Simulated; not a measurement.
# Fe2O4Ag2, a composed functional: a self-consistent calculation at fixed positions

Program: an electronic-structure code (development build), plane waves with its own PAW datasets. The cell is strained, with displaced atoms. It was generated, and needn't be a real material.

## Input

Lengths are in Å, energies in eV and positions fractional. Keys for the starting density, mixing and convergence are left out.

```yaml
crystal:
  lattice:
    - [1.476992, 2.583648, -0.008795]
    - [-1.480041, 2.585408, 0.003325]
    - [-0.049436, -0.012881, 12.291123]
  atoms:
    - { symbol: Fe, position: [0.027028, 0.93798, 0.996282] }
    - { symbol: Fe, position: [0.02892, 0.031488, 0.495351] }
    - { symbol: O, position: [0.274086, 0.397146, 0.093391] }
    - { symbol: O, position: [0.736505, 0.62692, 0.582022] }
    - { symbol: O, position: [0.328723, 0.301166, 0.416066] }
    - { symbol: O, position: [0.698921, 0.677909, 0.930894] }
    - { symbol: Ag, position: [0.356009, 0.295818, 0.24979] }
    - { symbol: Ag, position: [0.662588, 0.630449, 0.743501] }
kpoints:
  mp_grid: { grid: [5, 5, 1], shift: [0, 0, 0] }
magnetization:
  spin_polarized: false
scf:
  occupations: { method: fermi_dirac }
hamiltonian:
  pseudopotentials: { kind: paw }
  xc:
    exchange: pbe
    correlation: pbe
    exx: { coeff: 0.169, omega: 0.334 }
basis:
  ecutwfc: 420
```

## Result

The hybrid ran on the mesh above. Its free energy and density were then corrected to a 7×7×2 mesh, by adding the change that a PBE run showed between the two meshes.

- Free energy: -26406.6782 eV per cell, -3300.8348 eV per atom (its zero depends on the PAW datasets)
- Valence electrons: 94
- k-points at the start of the run: 13
- Spin: not polarised

Electrons near each atom are the smooth valence density's integral over a sphere (radii in Å: Fe 1.40, O 0.95, Ag 1.40). The spheres may overlap, only waves up to 11 Å⁻¹ are summed, and the values aren't ionic charges.

| Atom | Electrons |
|---|---|
| Fe 1 | 16.80 |
| Fe 2 | 16.53 |
| O 3 | 5.71 |
| O 4 | 5.70 |
| O 5 | 5.74 |
| O 6 | 5.76 |
| Ag 7 | 18.32 |
| Ag 8 | 18.12 |

Long-wave Fourier components of the smooth valence density, as its integral over the cell times exp(-iG·r), in electrons:

| h k l | d, Å | Re | Im |
|---|---|---|---|
| 0 0 1 | 12.291 | -0.70 | -0.97 |
| 0 0 2 | 6.145 | 6.45 | -0.79 |
| 0 0 3 | 4.097 | 2.10 | -0.22 |
| 0 0 4 | 3.073 | 40.0 | 5.66 |
| 1 1 0 | 2.584 | 0.19 | -2.65 |
| 0 1 0 | 2.568 | -0.05 | -0.37 |
| 1 0 0 | 2.565 | 3.63 | -2.54 |
| 1 1 -1 | 2.530 | -24.2 | 3.67 |
| 1 1 1 | 2.528 | 26.3 | 10.2 |
| 0 1 1 | 2.517 | -25.6 | 3.44 |
| 1 0 -1 | 2.515 | 25.6 | -2.07 |
| 0 1 -1 | 2.511 | 23.5 | 11.7 |
| 1 0 1 | 2.507 | -24.5 | 1.03 |
| 0 0 5 | 2.458 | -1.43 | 2.05 |

This state isn't known to be the ground state.
